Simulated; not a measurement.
# Hg3Sr3O6, r2SCAN: a self-consistent calculation at fixed positions

Program: an electronic-structure code (development build), plane waves with its own PAW datasets. The cell is a slab in vacuum. It was generated, and needn't be a real material.

## Input

Lengths are in Å, energies in eV and positions fractional. Keys for the starting density, mixing and convergence are left out.

```yaml
crystal:
  lattice:
    - [3.70263, 0.0, 0.0]
    - [1.790362, 3.225999, 0.0]
    - [0.0, 0.0, 33.26144311]
  atoms:
    - { symbol: Hg, position: [0.380358, 0.866002, 0.43633456] }
    - { symbol: Hg, position: [0.634016, 0.359941, 0.25555115] }
    - { symbol: Hg, position: [0.018456, 0.393355, 0.61828229] }
    - { symbol: Sr, position: [0.383401, 0.719953, 0.71070155] }
    - { symbol: Sr, position: [0.635719, 0.193733, 0.52674585] }
    - { symbol: Sr, position: [4.0e-05, 0.562273, 0.34546227] }
    - { symbol: O, position: [0.007731, 0.36873, 0.67332187] }
    - { symbol: O, position: [0.370701, 0.840497, 0.49232072] }
    - { symbol: O, position: [0.632348, 0.328468, 0.31040305] }
    - { symbol: O, position: [0.007322, 0.430214, 0.5626232] }
    - { symbol: O, position: [0.643763, 0.063551, 0.74444885] }
    - { symbol: O, position: [0.386854, 0.899814, 0.3795412] }
kpoints:
  mp_grid: { grid: [6, 6, 1], shift: [0.0, 0.5, 0.0] }
magnetization:
  spin_polarized: false
scf:
  occupations: { method: gaussian, width: 0.1357 }
  lower_state_search: "off"
hamiltonian:
  pseudopotentials: { kind: paw }
  xc: r2scan
efield:
  axis: 3
  dipole_correction: true
basis:
  ecutwfc: 500
```

## Result

- Free energy: -55560.5939 eV per cell, -4630.0495 eV per atom (its zero depends on the PAW datasets)
- Energy extrapolated to zero smearing: -55560.5393 eV per cell
- Valence electrons: 126
- k-points at the start of the run: 18
- Spin: not polarised

Electrons near each atom are the smooth valence density's integral over a sphere (radii in Å: Hg 1.40, Sr 1.40, O 0.95). The spheres may overlap, only waves up to 11 Å⁻¹ are summed, and the values aren't ionic charges.

| Atom | Electrons |
|---|---|
| Hg 1 | 19.13 |
| Hg 2 | 18.84 |
| Hg 3 | 19.26 |
| Sr 4 | 8.22 |
| Sr 5 | 8.26 |
| Sr 6 | 8.26 |
| O 7 | 5.78 |
| O 8 | 5.79 |
| O 9 | 5.81 |
| O 10 | 5.80 |
| O 11 | 5.46 |
| O 12 | 5.77 |

Long-wave Fourier components of the smooth valence density, as its integral over the cell times exp(-iG·r), in electrons:

| h k l | d, Å | Re | Im |
|---|---|---|---|
| 0 0 1 | 33.261 | -72.5 | -7.45 |
| 0 0 2 | 16.631 | -10.4 | -1.74 |
| 0 0 3 | 11.087 | 21.5 | 7.85 |
| 0 0 4 | 8.315 | 8.77 | 5.09 |
| 0 0 5 | 6.652 | -4.09 | -15.9 |
| 0 0 6 | 5.544 | -19.2 | 7.86 |
| 0 0 7 | 4.752 | 9.02 | 0.31 |
| 0 0 8 | 4.158 | 13.9 | 4.28 |
| 0 0 9 | 3.696 | -4.89 | -2.09 |
| 0 0 10 | 3.326 | -16.3 | -17.3 |
| 1 0 0 | 3.237 | -10.9 | -0.05 |
| 0 1 0 | 3.226 | -12.9 | -11.1 |
| 1 0 1 | 3.222 | 9.06 | 32.3 |
| 1 0 -1 | 3.222 | -6.09 | -11.0 |

This state isn't known to be the ground state.
